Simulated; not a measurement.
# Sb2Rb2Mn2, LDA with spin-orbit coupling: a self-consistent calculation at fixed positions

Program: an electronic-structure code (development build), plane waves with its own PAW datasets. The cell is strained, with displaced atoms. It was generated, and needn't be a real material.

## Input

Lengths are in Å, energies in eV and positions fractional. Keys for the starting density, mixing and convergence are left out.

```yaml
crystal:
  lattice:
    - [4.678501, -0.067194, -0.010531]
    - [-0.067194, 4.61624, -0.012176]
    - [-0.018833, -0.021775, 8.328831]
  atoms:
    - { symbol: Sb, position: [0.990399, 0.495263, 0.157004] }
    - { symbol: Sb, position: [0.462153, 0.941696, 0.837987] }
    - { symbol: Rb, position: [0.988655, 0.457484, 0.640394] }
    - { symbol: Rb, position: [0.489609, 0.956673, 0.352981] }
    - { symbol: Mn, position: [0.980509, 0.997544, 0.016531] }
    - { symbol: Mn, position: [0.542528, 0.48218, 0.995245] }
kpoints:
  mp_grid: { grid: [4, 4, 2], shift: [0.0, 0.0, 0.0] }
magnetization:
  noncollinear: true
  spin_orbit: true
scf:
  occupations: { method: cold, width: 0.1503 }
hamiltonian:
  pseudopotentials: { kind: paw_fr }
  xc: lda
basis:
  ecutwfc: 420
```

## Result

- Free energy: -26699.4328 eV per cell, -4449.9055 eV per atom (its zero depends on the PAW datasets)
- Energy extrapolated to zero smearing: -26699.4310 eV per cell
- Valence electrons: 78
- k-points at the start of the run: 20
- Spin: spinor wavefunctions, with every site's spin moment under 0.01 μB

Electrons near each atom are the smooth valence density's integral over a sphere (radii in Å: Sb 1.40, Rb 1.40, Mn 1.40). The spheres may overlap, only waves up to 11 Å⁻¹ are summed, and the values aren't ionic charges.

| Atom | Electrons |
|---|---|
| Sb 1 | 13.31 |
| Sb 2 | 13.22 |
| Rb 3 | 7.46 |
| Rb 4 | 7.47 |
| Mn 5 | 14.32 |
| Mn 6 | 14.36 |

Long-wave Fourier components of the smooth valence density, as the integral over the cell of the density times exp(-iG·r), in electrons:

| h k l | d, Å | Re | Im |
|---|---|---|---|
| 0 0 1 | 8.329 | 33.7 | -1.02 |
| 1 0 0 | 4.677 | 0.66 | 2.91 |
| 0 1 0 | 4.615 | -0.70 | 2.67 |
| 0 0 2 | 4.164 | 11.8 | -2.21 |
| 1 0 -1 | 4.086 | -1.67 | 14.8 |
| 1 0 1 | 4.070 | 2.77 | -7.38 |
| 0 1 -1 | 4.046 | 0.72 | -7.02 |
| 0 1 1 | 4.027 | -1.69 | 8.49 |
| 1 -1 0 | 3.333 | -7.29 | -0.09 |
| 1 1 0 | 3.238 | -4.34 | -9.52 |
| 1 0 -2 | 3.117 | -2.26 | 32.4 |
| 1 0 2 | 3.103 | 3.96 | -22.5 |
| 0 1 -2 | 3.100 | 4.57 | -23.7 |
| 1 -1 1 | 3.095 | 15.0 | -4.22 |

A later search on this cell and these settings reached a lower state, so the state above isn't the ground state.
